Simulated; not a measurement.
# PtK2Br5, PBE: a self-consistent calculation at fixed positions

Program: an electronic-structure code (development build), plane waves with its own PAW datasets. The cell is a crystal's, with a point defect. It was generated, and needn't be a real material.

## Input

Lengths are in Å, energies in eV and positions fractional. Keys for the starting density, mixing and convergence are left out.

```yaml
crystal:
  lattice:
    - [0.052766, 5.358485, 5.323355]
    - [5.294318, 0.080091, 5.29603]
    - [5.292844, 5.329686, 0.081565]
  atoms:
    - { symbol: Pt, position: [0.002091, 0.002167, 0.99995] }
    - { symbol: K, position: [0.26271, 0.257768, 0.220416] }
    - { symbol: K, position: [0.745018, 0.754514, 0.760574] }
    - { symbol: Br, position: [0.742706, 0.261229, 0.245084] }
    - { symbol: Br, position: [0.236617, 0.774273, 0.228984] }
    - { symbol: Br, position: [0.790071, 0.216874, 0.766454] }
    - { symbol: Br, position: [0.255326, 0.236899, 0.743641] }
    - { symbol: Br, position: [0.777791, 0.743915, 0.240702] }
kpoints:
  mp_grid: { grid: [3, 3, 3], shift: [0.5, 0.0, 0.5] }
magnetization:
  spin_polarized: false
scf:
  occupations: { method: fermi_dirac }
  lower_state_search: "off"
hamiltonian:
  pseudopotentials: { kind: paw }
  xc: pbe
basis:
  ecutwfc: 420
```

## Result

- Free energy: -29522.1657 eV per cell, -3690.2707 eV per atom (its zero depends on the PAW datasets)
- Energy extrapolated to zero smearing: -29522.1088 eV per cell
- Valence electrons: 71
- k-points at the start of the run: 14
- Spin: not polarised

Electrons near each atom are the smooth valence density's integral over a sphere (radii in Å: Pt 1.40, K 1.40, Br 1.40). The spheres may overlap, only waves up to 11 Å⁻¹ are summed, and the values aren't ionic charges.

| Atom | Electrons |
|---|---|
| Pt 1 | 16.93 |
| K 2 | 7.77 |
| K 3 | 7.77 |
| Br 4 | 5.99 |
| Br 5 | 6.11 |
| Br 6 | 6.17 |
| Br 7 | 6.04 |
| Br 8 | 6.05 |

Long-wave Fourier components of the smooth valence density, as its integral over the cell times exp(-iG·r), in electrons:

| h k l | d, Å | Re | Im |
|---|---|---|---|
| 1 1 1 | 6.179 | 17.0 | -6.28 |
| 1 0 0 | 6.097 | 17.3 | 5.32 |
| 0 1 0 | 6.056 | 17.4 | -5.86 |
| 0 0 1 | 6.053 | 19.1 | -5.62 |
| 1 0 1 | 5.303 | 6.56 | -0.15 |
| 1 1 0 | 5.268 | 6.17 | 0.22 |
| 0 1 1 | 5.267 | 16.8 | 1.36 |
| 2 1 1 | 3.776 | 13.1 | 1.14 |
| 1 1 2 | 3.755 | 20.5 | 0.80 |
| 1 2 1 | 3.744 | 20.5 | -1.38 |
| 1 -1 0 | 3.719 | 20.8 | -0.73 |
| 1 0 -1 | 3.706 | 20.2 | -0.74 |
| 0 1 -1 | 3.700 | 12.8 | -1.93 |
| 2 1 2 | 3.224 | 11.6 | -3.31 |

This state isn't known to be the ground state.
